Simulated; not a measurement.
# Ta4Sn4Zr4, r2SCAN: a self-consistent calculation at fixed positions

Program: an electronic-structure code (development build), plane waves with its own PAW datasets. The cell is a known structure type with other elements put in, then strained and with its atoms displaced. It was generated, and needn't be a real material.

## Input

Lengths are in Å, energies in eV and positions fractional. Keys for the starting density, mixing and convergence are left out.

```yaml
crystal:
  lattice:
    - [7.556215, 0.006807, -0.029215]
    - [0.004094, 4.570392, -0.004016]
    - [-0.031251, -0.007142, 8.055963]
  atoms:
    - { symbol: Ta, position: [0.622695, 0.302443, 0.087944] }
    - { symbol: Ta, position: [0.876948, 0.745716, 0.550541] }
    - { symbol: Ta, position: [0.181233, 0.259498, 0.442505] }
    - { symbol: Ta, position: [0.323284, 0.771825, 0.916945] }
    - { symbol: Sn, position: [0.284246, 0.304846, 0.129821] }
    - { symbol: Sn, position: [0.251364, 0.73521, 0.550827] }
    - { symbol: Sn, position: [0.779699, 0.248145, 0.396356] }
    - { symbol: Sn, position: [0.746479, 0.673101, 0.912741] }
    - { symbol: Zr, position: [0.510924, 0.18738, 0.655863] }
    - { symbol: Zr, position: [0.972096, 0.730692, 0.159927] }
    - { symbol: Zr, position: [0.018563, 0.232841, 0.828845] }
    - { symbol: Zr, position: [0.463145, 0.807844, 0.326158] }
kpoints:
  mp_grid: { grid: [3, 4, 3], shift: [0.0, 0.5, 0.5] }
magnetization:
  spin_polarized: false
scf:
  occupations: { method: fermi_dirac }
  lower_state_search: "off"
hamiltonian:
  pseudopotentials: { kind: paw }
  xc: r2scan
basis:
  ecutwfc: 500
```

## Result

- Free energy: -80705.2495 eV per cell, -6725.4375 eV per atom (its zero depends on the PAW datasets)
- Energy extrapolated to zero smearing: -80705.0601 eV per cell
- Valence electrons: 156
- k-points at the start of the run: 18
- Spin: not polarised

Electrons near each atom are the smooth valence density's integral over a sphere (radii in Å: Ta 1.40, Sn 1.40, Zr 1.40). The spheres may overlap, only waves up to 11 Å⁻¹ are summed, and the values aren't ionic charges.

| Atom | Electrons |
|---|---|
| Ta 1 | 11.26 |
| Ta 2 | 11.04 |
| Ta 3 | 11.40 |
| Ta 4 | 10.92 |
| Sn 5 | 12.69 |
| Sn 6 | 12.96 |
| Sn 7 | 12.59 |
| Sn 8 | 12.66 |
| Zr 9 | 9.85 |
| Zr 10 | 9.89 |
| Zr 11 | 9.79 |
| Zr 12 | 10.09 |

Long-wave Fourier components of the smooth valence density, as its integral over the cell times exp(-iG·r), in electrons:

| h k l | d, Å | Re | Im |
|---|---|---|---|
| 0 0 1 | 8.056 | -4.69 | -7.47 |
| 1 0 0 | 7.556 | -1.01 | -5.76 |
| 1 0 -1 | 5.532 | -5.11 | 1.74 |
| 1 0 1 | 5.490 | -7.18 | 8.68 |
| 0 1 0 | 4.570 | -5.91 | -0.19 |
| 0 0 2 | 4.028 | 21.8 | 1.63 |
| 0 1 -1 | 3.978 | 0.19 | -2.40 |
| 0 1 1 | 3.972 | -18.7 | 4.52 |
| 1 1 0 | 3.914 | -2.75 | 0.74 |
| 1 -1 0 | 3.908 | -4.88 | -8.17 |
| 2 0 0 | 3.778 | -19.1 | 10.8 |
| 1 0 -2 | 3.566 | 12.4 | -6.58 |
| 1 0 2 | 3.543 | -6.37 | 3.26 |
| 1 1 -1 | 3.528 | -10.4 | -3.28 |

This state isn't known to be the ground state.
